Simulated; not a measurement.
# Tb4Sn4Ca4, PBE: a self-consistent calculation at fixed positions

Program: an electronic-structure code (development build), plane waves with its own PAW datasets. The cell is a known structure type with other elements put in, then strained and with its atoms displaced. It was generated, and needn't be a real material.

## Input

Lengths are in Å, energies in eV and positions fractional. Keys for the starting density, mixing and convergence are left out.

```yaml
crystal:
  lattice:
    - [8.140609, 0.074126, -0.024583]
    - [0.044483, 4.84498, 0.001608]
    - [-0.026606, 0.0029, 8.85244]
  atoms:
    - { symbol: Tb, position: [0.99559, 0.235235, 0.68429] }
    - { symbol: Tb, position: [0.512038, 0.736684, 0.184995] }
    - { symbol: Tb, position: [0.507485, 0.244995, 0.804879] }
    - { symbol: Tb, position: [0.989362, 0.733666, 0.302697] }
    - { symbol: Sn, position: [0.283088, 0.237124, 0.395853] }
    - { symbol: Sn, position: [0.222656, 0.755104, 0.897395] }
    - { symbol: Sn, position: [0.774478, 0.272831, 0.110284] }
    - { symbol: Sn, position: [0.735131, 0.727565, 0.591507] }
    - { symbol: Ca, position: [0.148892, 0.284711, 0.074919] }
    - { symbol: Ca, position: [0.357125, 0.739095, 0.571521] }
    - { symbol: Ca, position: [0.668899, 0.239372, 0.441405] }
    - { symbol: Ca, position: [0.851037, 0.740354, 0.925923] }
kpoints:
  mp_grid: { grid: [3, 4, 2], shift: [0.5, 0.5, 0.5] }
magnetization:
  spin_polarized: false
scf:
  occupations: { method: fermi_dirac }
  lower_state_search: "off"
hamiltonian:
  pseudopotentials: { kind: paw }
  xc: pbe
basis:
  ecutwfc: 420
```

## Result

- Free energy: -71124.9495 eV per cell, -5927.0791 eV per atom (its zero depends on the PAW datasets)
- Energy extrapolated to zero smearing: -71123.1451 eV per cell
- Valence electrons: 172
- k-points at the start of the run: 12
- Spin: not polarised

Electrons near each atom are the smooth valence density's integral over a sphere (radii in Å: Tb 1.40, Sn 1.40, Ca 1.40). The spheres may overlap, only waves up to 11 Å⁻¹ are summed, and the values aren't ionic charges.

| Atom | Electrons |
|---|---|
| Tb 1 | 16.82 |
| Tb 2 | 16.80 |
| Tb 3 | 16.81 |
| Tb 4 | 16.82 |
| Sn 5 | 12.40 |
| Sn 6 | 12.42 |
| Sn 7 | 12.46 |
| Sn 8 | 12.50 |
| Ca 9 | 8.60 |
| Ca 10 | 8.58 |
| Ca 11 | 8.66 |
| Ca 12 | 8.60 |

Long-wave Fourier components of the smooth valence density, as its integral over the cell times exp(-iG·r), in electrons:

| h k l | d, Å | Re | Im |
|---|---|---|---|
| 0 0 1 | 8.852 | -1.14 | -0.83 |
| 1 0 0 | 8.139 | 1.02 | 4.87 |
| 1 0 -1 | 6.010 | -2.00 | -1.03 |
| 1 0 1 | 5.974 | 0.94 | -2.45 |
| 0 1 0 | 4.844 | -5.03 | 0.12 |
| 0 0 2 | 4.426 | -12.1 | -3.65 |
| 0 1 1 | 4.251 | 13.8 | 6.44 |
| 0 1 -1 | 4.248 | -18.8 | -1.81 |
| 1 1 0 | 4.197 | -1.20 | -2.02 |
| 1 -1 0 | 4.130 | -0.21 | -3.09 |
| 2 0 0 | 4.070 | 7.53 | 1.96 |
| 1 0 -2 | 3.898 | -21.7 | -0.07 |
| 1 0 2 | 3.879 | 20.4 | -0.79 |
| 1 1 -1 | 3.796 | 11.3 | -4.07 |

This state isn't known to be the ground state.
